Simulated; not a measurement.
# Ca2As2O8, a composed functional: a self-consistent calculation at fixed positions

Program: an electronic-structure code (development build), plane waves with its own PAW datasets. The cell is a known structure type with other elements put in, then strained and with its atoms displaced. It was generated, and needn't be a real material.

## Input

Lengths are in Å, energies in eV and positions fractional. Keys for the starting density, mixing and convergence are left out.

```yaml
crystal:
  lattice:
    - [-0.047072, 5.309702, 0.029227]
    - [5.302389, -0.047072, -0.037848]
    - [2.668711, 2.599613, -5.783908]
  atoms:
    - { symbol: Ca, position: [0.854002, 0.603085, 0.770524] }
    - { symbol: Ca, position: [0.105084, 0.37156, 0.25952] }
    - { symbol: As, position: [0.364762, 0.105511, 0.765382] }
    - { symbol: As, position: [0.614735, 0.878081, 0.251355] }
    - { symbol: O, position: [0.222231, 0.379159, 0.55834] }
    - { symbol: O, position: [0.879184, 0.219239, 0.084515] }
    - { symbol: O, position: [0.719089, 0.060872, 0.581802] }
    - { symbol: O, position: [0.585716, 0.733128, 0.050253] }
    - { symbol: O, position: [0.785687, 0.65812, 0.41483] }
    - { symbol: O, position: [0.134179, 0.788223, 0.921336] }
    - { symbol: O, position: [0.27996, 0.937255, 0.436003] }
    - { symbol: O, position: [0.454628, 0.284791, 0.911699] }
kpoints:
  mp_grid: { grid: [4, 4, 3], shift: [0.0, 0.0, 0.0] }
magnetization:
  spin_polarized: false
scf:
  occupations: { method: tetrahedron }
  lower_state_search: "off"
hamiltonian:
  pseudopotentials: { kind: paw }
  xc: { exchange: r2scan, correlation: pbe }
basis:
  ecutwfc: 500
```

## Result

- Free energy: -17918.3552 eV per cell, -1493.1963 eV per atom (its zero depends on the PAW datasets)
- Valence electrons: 98
- k-points at the start of the run: 26
- Spin: not polarised

Electrons near each atom are the smooth valence density's integral over a sphere (radii in Å: Ca 1.40, As 1.40, O 0.95). The spheres may overlap, only waves up to 11 Å⁻¹ are summed, and the values aren't ionic charges.

| Atom | Electrons |
|---|---|
| Ca 1 | 8.48 |
| Ca 2 | 8.45 |
| As 3 | 14.97 |
| As 4 | 14.83 |
| O 5 | 5.52 |
| O 6 | 5.61 |
| O 7 | 5.56 |
| O 8 | 5.59 |
| O 9 | 5.63 |
| O 10 | 5.70 |
| O 11 | 5.56 |
| O 12 | 5.66 |

Long-wave Fourier components of the smooth valence density, as its integral over the cell times exp(-iG·r), in electrons:

| h k l | d, Å | Re | Im |
|---|---|---|---|
| 0 0 1 | 5.779 | 1.50 | 0.65 |
| 0 1 1 | 4.845 | 8.81 | 0.46 |
| 1 0 0 | 4.844 | -8.88 | 1.18 |
| 1 0 1 | 4.805 | 9.22 | -0.46 |
| 0 1 0 | 4.793 | 10.9 | 0.96 |
| 1 -1 0 | 3.785 | -1.62 | 0.22 |
| 1 1 1 | 3.719 | -0.80 | 0.07 |
| 1 -1 -1 | 3.192 | -32.9 | -2.81 |
| 1 -1 1 | 3.141 | 31.4 | -2.48 |
| 0 1 2 | 3.138 | -13.2 | 0.64 |
| 1 0 -1 | 3.134 | -12.8 | 3.28 |
| 1 1 2 | 3.131 | 29.7 | -0.92 |
| 1 1 0 | 3.124 | -31.6 | -3.63 |
| 1 0 2 | 3.102 | 13.0 | -2.57 |

This state isn't known to be the ground state.
